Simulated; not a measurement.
# SiCs2F6, PBE: a self-consistent calculation at fixed positions

Program: an electronic-structure code (development build), plane waves with its own PAW datasets. The cell is strained, with displaced atoms. It was generated, and needn't be a real material.

## Input

Lengths are in Å, energies in eV and positions fractional. Keys for the starting density, mixing and convergence are left out.

```yaml
crystal:
  lattice:
    - [-0.15562, 4.509994, 4.588447]
    - [4.334404, 0.000498, 4.43233]
    - [4.426192, 4.445665, -0.091291]
  atoms:
    - { symbol: Si, position: [0.030974, 0.034689, 0.973902] }
    - { symbol: Cs, position: [0.253144, 0.278181, 0.226419] }
    - { symbol: Cs, position: [0.731795, 0.7606, 0.753534] }
    - { symbol: F, position: [0.792683, 0.184667, 0.240535] }
    - { symbol: F, position: [0.194192, 0.810164, 0.22658] }
    - { symbol: F, position: [0.20698, 0.784327, 0.771967] }
    - { symbol: F, position: [0.788018, 0.196582, 0.7989] }
    - { symbol: F, position: [0.231078, 0.195555, 0.813482] }
    - { symbol: F, position: [0.812668, 0.74209, 0.247491] }
kpoints:
  mp_grid: { grid: [4, 4, 4], shift: [0.5, 0.0, 0.0] }
magnetization:
  spin_polarized: false
scf:
  occupations: { method: fermi_dirac }
  lower_state_search: "off"
hamiltonian:
  pseudopotentials: { kind: paw }
  xc: pbe
basis:
  ecutwfc: 420
```

## Result

- Free energy: -16835.7850 eV per cell, -1870.6428 eV per atom (its zero depends on the PAW datasets)
- Energy extrapolated to zero smearing: -16835.7850 eV per cell
- Valence electrons: 64
- k-points at the start of the run: 32
- Spin: not polarised

Electrons near each atom are the smooth valence density's integral over a sphere (radii in Å: Si 1.40, Cs 1.40, F 0.96). The spheres may overlap, only waves up to 11 Å⁻¹ are summed, and the values aren't ionic charges.

| Atom | Electrons |
|---|---|
| Si 1 | 4.53 |
| Cs 2 | 6.71 |
| Cs 3 | 6.70 |
| F 4 | 6.66 |
| F 5 | 6.68 |
| F 6 | 6.64 |
| F 7 | 6.66 |
| F 8 | 6.76 |
| F 9 | 6.63 |

Long-wave Fourier components of the smooth valence density, as its integral over the cell times exp(-iG·r), in electrons:

| h k l | d, Å | Re | Im |
|---|---|---|---|
| 1 0 0 | 5.336 | 12.0 | -0.54 |
| 0 0 1 | 5.235 | 10.0 | -0.64 |
| 0 1 0 | 5.096 | 11.8 | 0.55 |
| 1 1 1 | 5.096 | 8.99 | -0.64 |
| 1 1 0 | 4.551 | 4.77 | 1.08 |
| 1 0 1 | 4.477 | 4.86 | -5.55 |
| 0 1 1 | 4.453 | 4.87 | -1.36 |
| 1 0 -1 | 3.273 | -1.71 | 0.13 |
| 2 1 1 | 3.214 | -1.14 | 3.15 |
| 1 -1 0 | 3.179 | -0.14 | -2.36 |
| 0 1 -1 | 3.170 | -0.89 | -4.58 |
| 1 1 2 | 3.136 | -3.11 | -2.27 |
| 1 2 1 | 3.099 | -2.39 | -4.18 |
| 2 1 0 | 2.792 | -0.23 | 0.54 |

This state isn't known to be the ground state.
